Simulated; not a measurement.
# NBa2H, r2SCAN: a self-consistent calculation at fixed positions

Program: an electronic-structure code (development build), plane waves with its own PAW datasets. The cell is strained, with displaced atoms. It was generated, and needn't be a real material.

## Input

Lengths are in Å, energies in eV and positions fractional. Keys for the starting density, mixing and convergence are left out.

```yaml
crystal:
  lattice:
    - [4.083134, -0.00049, 9.6e-05]
    - [-2.041991, 3.539275, -0.000771]
    - [0.000445, -2.360767, 6.932602]
  atoms:
    - { symbol: "N", position: [0.427253, 0.948399, 0.537304] }
    - { symbol: Ba, position: [0.218067, 0.45927, 0.713534] }
    - { symbol: Ba, position: [0.796134, 0.516027, 0.298993] }
    - { symbol: H, position: [0.033405, 0.029202, 0.987486] }
kpoints:
  mp_grid: { grid: [5, 5, 3], shift: [0.0, 0.0, 0.0] }
magnetization:
  spin_polarized: false
scf:
  occupations: { method: fermi_dirac, width: 0.0532 }
  lower_state_search: "off"
hamiltonian:
  pseudopotentials: { kind: paw }
  xc: r2scan
basis:
  ecutwfc: 500
```

## Result

- Free energy: -12331.9732 eV per cell, -3082.9933 eV per atom (its zero depends on the PAW datasets)
- Energy extrapolated to zero smearing: -12331.9732 eV per cell
- Valence electrons: 26
- k-points at the start of the run: 38
- Spin: not polarised

Electrons near each atom are the smooth valence density's integral over a sphere (radii in Å: N 1.02, Ba 1.40, H 0.66). The spheres may overlap, only waves up to 11 Å⁻¹ are summed, and the values aren't ionic charges.

| Atom | Electrons |
|---|---|
| N 1 | 4.72 |
| Ba 2 | 7.47 |
| Ba 3 | 7.41 |
| H 4 | 0.60 |

Long-wave Fourier components of the smooth valence density, as its integral over the cell times exp(-iG·r), in electrons:

| h k l | d, Å | Re | Im |
|---|---|---|---|
| 0 0 1 | 6.932 | -7.98 | 1.48 |
| 0 1 -1 | 3.489 | -1.78 | -2.32 |
| 1 -1 0 | 3.487 | -3.69 | -0.49 |
| 1 0 0 | 3.486 | -0.64 | -2.15 |
| 0 0 2 | 3.466 | -2.97 | -1.08 |
| 0 1 0 | 3.350 | -3.53 | 0.43 |
| 1 -1 1 | 3.349 | -2.93 | 0.90 |
| 1 0 -1 | 3.348 | -4.36 | 2.28 |
| 0 1 -2 | 2.926 | 9.41 | 3.25 |
| 1 -1 -1 | 2.924 | 10.6 | 0.66 |
| 1 0 1 | 2.924 | 10.0 | 0.27 |
| 1 -1 2 | 2.695 | 0.77 | 0.48 |
| 0 1 1 | 2.695 | -0.08 | -0.30 |
| 1 0 -2 | 2.694 | 0.30 | -2.67 |

This state isn't known to be the ground state.
